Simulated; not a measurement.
# Bi2PrBrO3, a composed functional: a self-consistent calculation at fixed positions

Program: an electronic-structure code (development build), plane waves with its own PAW datasets. The cell is a crystal's, with a point defect. It was generated, and needn't be a real material.

## Input

Lengths are in Å, energies in eV and positions fractional. Keys for the starting density, mixing and convergence are left out.

```yaml
crystal:
  lattice:
    - [3.902539, 0.002434, 0.002575]
    - [0.002434, 3.904911, -0.000378]
    - [0.006037, -0.000886, 9.154562]
  atoms:
    - { symbol: Bi, position: [0.519464, 0.427008, 0.727921] }
    - { symbol: Bi, position: [0.453638, 0.4899, 0.266199] }
    - { symbol: Pr, position: [0.984071, 0.974845, 0.01799] }
    - { symbol: Br, position: [0.965396, 0.016351, 0.47682] }
    - { symbol: O, position: [0.502532, 0.986162, 0.862238] }
    - { symbol: O, position: [0.478992, 0.017426, 0.132614] }
    - { symbol: O, position: [0.011119, 0.506996, 0.157831] }
kpoints:
  mp_grid: { grid: [5, 5, 2], shift: [0.0, 0.0, 0.5] }
magnetization:
  spin_polarized: false
scf:
  occupations: { method: fermi_dirac }
  lower_state_search: "off"
hamiltonian:
  pseudopotentials: { kind: paw }
  xc: { exchange: { b88: 0.59, rpbe: 0.41 }, correlation: lyp }
basis:
  ecutwfc: 420
```

## Result

- Free energy: -36278.3443 eV per cell, -5182.6206 eV per atom (its zero depends on the PAW datasets)
- Energy extrapolated to zero smearing: -36278.1304 eV per cell
- Valence electrons: 68
- k-points at the start of the run: 25
- Spin: not polarised

Electrons near each atom are the smooth valence density's integral over a sphere (radii in Å: Bi 1.40, Pr 1.40, Br 1.40, O 0.95). The spheres may overlap, only waves up to 11 Å⁻¹ are summed, and the values aren't ionic charges.

| Atom | Electrons |
|---|---|
| Bi 1 | 12.77 |
| Bi 2 | 12.86 |
| Pr 3 | 10.65 |
| Br 4 | 6.09 |
| O 5 | 5.68 |
| O 6 | 5.78 |
| O 7 | 5.83 |

Long-wave Fourier components of the smooth valence density, as its integral over the cell times exp(-iG·r), in electrons:

| h k l | d, Å | Re | Im |
|---|---|---|---|
| 0 0 1 | 9.155 | 12.8 | -6.96 |
| 0 0 2 | 4.577 | -11.6 | -6.25 |
| 0 1 0 | 3.905 | -2.00 | -4.13 |
| 1 0 0 | 3.902 | -12.5 | -0.86 |
| 0 1 -1 | 3.592 | 6.10 | -1.53 |
| 1 0 1 | 3.592 | -2.69 | -6.41 |
| 0 1 1 | 3.591 | 12.2 | 5.83 |
| 1 0 -1 | 3.588 | 5.99 | 5.27 |
| 0 0 3 | 3.051 | -3.68 | -4.12 |
| 1 0 2 | 2.972 | 21.7 | -1.46 |
| 0 1 -2 | 2.971 | 24.5 | 0.26 |
| 0 1 2 | 2.970 | 21.9 | 8.23 |
| 1 0 -2 | 2.968 | 22.4 | 6.52 |
| 1 1 0 | 2.762 | 7.86 | 6.43 |

This state isn't known to be the ground state.
